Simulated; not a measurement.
# Ru3Zr3Si3, a composed functional: a self-consistent calculation at fixed positions

Program: an electronic-structure code (development build), plane waves with its own PAW datasets. The cell is a slab in vacuum. It was generated, and needn't be a real material.

## Input

Lengths are in Å, energies in eV and positions fractional. Keys for the starting density, mixing and convergence are left out.

```yaml
crystal:
  lattice:
    - [3.57834, 0.0, 0.0]
    - [-0.036707, 6.733584, 0.0]
    - [0.0, 0.0, 21.57354871]
  atoms:
    - { symbol: Ru, position: [0.1404, 0.533285, 0.51650151] }
    - { symbol: Ru, position: [0.996665, 0.167756, 0.60048305] }
    - { symbol: Ru, position: [0.926874, 0.03112, 0.39400101] }
    - { symbol: Zr, position: [0.508986, 0.745854, 0.44209588] }
    - { symbol: Zr, position: [0.451322, 0.848425, 0.60270759] }
    - { symbol: Zr, position: [0.549428, 0.195298, 0.48294401] }
    - { symbol: Si, position: [0.53243, 0.391939, 0.60599899] }
    - { symbol: Si, position: [0.944654, 0.389214, 0.41445545] }
    - { symbol: Si, position: [0.947701, 0.947116, 0.50657559] }
kpoints:
  mp_grid: { grid: [5, 3, 1], shift: [0.5, 0.5, 0.0] }
magnetization:
  spin_polarized: false
scf:
  occupations: { method: fermi_dirac }
  lower_state_search: "off"
hamiltonian:
  pseudopotentials: { kind: paw }
  xc: { exchange: r2scan, correlation: pbesol }
efield:
  axis: 3
  dipole_correction: true
basis:
  ecutwfc: 500
```

## Result

- Free energy: -32221.5822 eV per cell, -3580.1758 eV per atom (its zero depends on the PAW datasets)
- Energy extrapolated to zero smearing: -32221.4505 eV per cell
- Valence electrons: 96
- k-points at the start of the run: 8
- Spin: not polarised

Electrons near each atom are the smooth valence density's integral over a sphere (radii in Å: Ru 1.40, Zr 1.40, Si 1.40). The spheres may overlap, only waves up to 11 Å⁻¹ are summed, and the values aren't ionic charges.

| Atom | Electrons |
|---|---|
| Ru 1 | 15.20 |
| Ru 2 | 15.33 |
| Ru 3 | 15.20 |
| Zr 4 | 10.21 |
| Zr 5 | 9.86 |
| Zr 6 | 10.45 |
| Si 7 | 3.51 |
| Si 8 | 3.49 |
| Si 9 | 4.12 |

Long-wave Fourier components of the smooth valence density, as its integral over the cell times exp(-iG·r), in electrons:

| h k l | d, Å | Re | Im |
|---|---|---|---|
| 0 0 1 | 21.573 | -83.5 | 3.41 |
| 0 0 2 | 10.787 | 52.0 | -4.41 |
| 0 0 3 | 7.191 | -16.1 | 2.28 |
| 0 1 0 | 6.734 | 14.2 | -6.62 |
| 0 1 1 | 6.428 | -6.35 | 2.27 |
| 0 1 -1 | 6.428 | -12.8 | 7.81 |
| 0 1 2 | 5.712 | -7.50 | 3.35 |
| 0 1 -2 | 5.712 | 3.19 | -5.82 |
| 0 0 4 | 5.393 | -9.93 | 1.72 |
| 0 1 3 | 4.915 | 21.0 | -7.64 |
| 0 1 -3 | 4.915 | 9.46 | 2.46 |
| 0 0 5 | 4.315 | 18.8 | -5.51 |
| 0 1 4 | 4.210 | -28.3 | 8.85 |
| 0 1 -4 | 4.210 | -19.1 | -0.19 |

This state isn't known to be the ground state.
